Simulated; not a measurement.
# HfDy5, r2SCAN: a self-consistent calculation at fixed positions

Program: an electronic-structure code (development build), plane waves with its own PAW datasets. The cell is a known structure type with other elements put in, then strained and with its atoms displaced. It was generated, and needn't be a real material.

## Input

Lengths are in Å, energies in eV and positions fractional. Keys for the starting density, mixing and convergence are left out.

```yaml
crystal:
  lattice:
    - [-0.007278, 4.360293, 4.397932]
    - [4.379451, -0.012205, 4.402858]
    - [4.38375, 4.369518, -0.016504]
  atoms:
    - { symbol: Hf, position: [0.999652, 0.992324, 0.010181] }
    - { symbol: Dy, position: [0.242895, 0.239926, 0.26164] }
    - { symbol: Dy, position: [0.601922, 0.615512, 0.637275] }
    - { symbol: Dy, position: [0.115907, 0.642143, 0.611052] }
    - { symbol: Dy, position: [0.623454, 0.631167, 0.119397] }
    - { symbol: Dy, position: [0.638633, 0.124597, 0.644389] }
kpoints:
  mp_grid: { grid: [4, 4, 4], shift: [0.5, 0.5, 0.5] }
magnetization:
  spin_polarized: false
scf:
  occupations: { method: fermi_dirac, width: 0.0282 }
  lower_state_search: standard
hamiltonian:
  pseudopotentials: { kind: paw }
  xc: r2scan
basis:
  ecutwfc: 500
```

## Result

- Free energy: -68797.3479 eV per cell, -11466.2246 eV per atom (its zero depends on the PAW datasets)
- Energy extrapolated to zero smearing: -68797.2907 eV per cell
- Valence electrons: 126
- k-points at the start of the run: 32
- Spin: not polarised

Electrons near each atom are the smooth valence density's integral over a sphere (radii in Å: Hf 1.40, Dy 1.40). The spheres may overlap, only waves up to 11 Å⁻¹ are summed, and the values aren't ionic charges.

| Atom | Electrons |
|---|---|
| Hf 1 | 23.61 |
| Dy 2 | 17.77 |
| Dy 3 | 18.06 |
| Dy 4 | 18.06 |
| Dy 5 | 18.05 |
| Dy 6 | 18.07 |

Long-wave Fourier components of the smooth valence density, as its integral over the cell times exp(-iG·r), in electrons:

| h k l | d, Å | Re | Im |
|---|---|---|---|
| 0 0 1 | 5.079 | -0.67 | 7.14 |
| 0 1 0 | 5.072 | 0.90 | 9.02 |
| 1 0 0 | 5.064 | -0.54 | 6.73 |
| 1 1 1 | 5.053 | -5.12 | -3.68 |
| 1 1 0 | 4.409 | 10.4 | -0.38 |
| 0 1 1 | 4.385 | 6.79 | -0.30 |
| 1 0 1 | 4.371 | 0.25 | -0.66 |
| 1 0 -1 | 3.113 | 30.3 | 6.72 |
| 0 1 -1 | 3.112 | 30.2 | 2.33 |
| 1 2 1 | 3.105 | 31.0 | 0.69 |
| 1 -1 0 | 3.097 | 30.7 | -0.29 |
| 2 1 1 | 3.096 | 30.6 | -7.33 |
| 1 1 2 | 3.095 | 29.8 | -5.57 |
| 1 1 -1 | 2.660 | 30.5 | -29.5 |

This state isn't known to be the ground state.
